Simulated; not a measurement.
# Si4Th2Os4, r2SCAN: a self-consistent calculation at fixed positions

Program: an electronic-structure code (development build), plane waves with its own PAW datasets. The cell is strained, with displaced atoms. It was generated, and needn't be a real material.

## Input

Lengths are in Å, energies in eV and positions fractional. Keys for the starting density, mixing and convergence are left out.

```yaml
crystal:
  lattice:
    - [-2.15882, 6.422186, 4.985254]
    - [4.268079, 0.015082, -0.040491]
    - [2.188984, 2.207468, -5.057882]
  atoms:
    - { symbol: Si, position: [0.189647, 0.365035, 0.421839] }
    - { symbol: Si, position: [0.705845, 0.364245, 0.950636] }
    - { symbol: Si, position: [0.315039, 0.631066, 0.064722] }
    - { symbol: Si, position: [0.853745, 0.637641, 0.599606] }
    - { symbol: Th, position: [0.9588, 0.017761, 0.913608] }
    - { symbol: Th, position: [0.452789, 0.931311, 0.464429] }
    - { symbol: Os, position: [0.347321, 0.327119, 0.865875] }
    - { symbol: Os, position: [0.874833, 0.271179, 0.390725] }
    - { symbol: Os, position: [0.103436, 0.785319, 0.622292] }
    - { symbol: Os, position: [0.650975, 0.775756, 0.165928] }
kpoints:
  mp_grid: { grid: [3, 5, 4], shift: [0.5, 0.0, 0.5] }
magnetization:
  spin_polarized: false
scf:
  occupations: { method: fermi_dirac }
  lower_state_search: "off"
hamiltonian:
  pseudopotentials: { kind: paw }
  xc: r2scan
basis:
  ecutwfc: 500
```

## Result

- Free energy: -74637.9804 eV per cell, -7463.7980 eV per atom (its zero depends on the PAW datasets)
- Energy extrapolated to zero smearing: -74637.8792 eV per cell
- Valence electrons: 104
- k-points at the start of the run: 30
- Spin: not polarised

Electrons near each atom are the smooth valence density's integral over a sphere (radii in Å: Si 1.40, Th 1.40, Os 1.40). The spheres may overlap, only waves up to 11 Å⁻¹ are summed, and the values aren't ionic charges.

| Atom | Electrons |
|---|---|
| Si 1 | 3.86 |
| Si 2 | 3.70 |
| Si 3 | 4.01 |
| Si 4 | 4.87 |
| Th 5 | 8.71 |
| Th 6 | 8.55 |
| Os 7 | 15.05 |
| Os 8 | 15.11 |
| Os 9 | 15.39 |
| Os 10 | 14.89 |

Long-wave Fourier components of the smooth valence density, as its integral over the cell times exp(-iG·r), in electrons:

| h k l | d, Å | Re | Im |
|---|---|---|---|
| 1 0 0 | 7.879 | 6.25 | 0.75 |
| 0 0 1 | 5.331 | -4.77 | 1.78 |
| 1 0 -1 | 5.018 | -36.3 | -7.28 |
| 1 0 1 | 3.988 | 7.94 | 7.75 |
| 1 -1 -1 | 3.954 | 7.99 | -1.61 |
| 2 0 0 | 3.940 | 0.73 | 7.72 |
| 0 1 0 | 3.901 | 3.69 | 2.87 |
| 0 1 1 | 3.784 | -0.95 | -4.26 |
| 1 -1 0 | 3.741 | 4.65 | 5.87 |
| 2 0 -1 | 3.617 | -3.75 | -4.05 |
| 2 -1 -1 | 3.328 | -5.04 | -2.38 |
| 1 1 0 | 3.293 | 1.28 | 0.96 |
| 1 1 1 | 3.044 | -25.5 | 15.4 |
| 2 -1 0 | 3.024 | -21.3 | -9.18 |

This state isn't known to be the ground state.
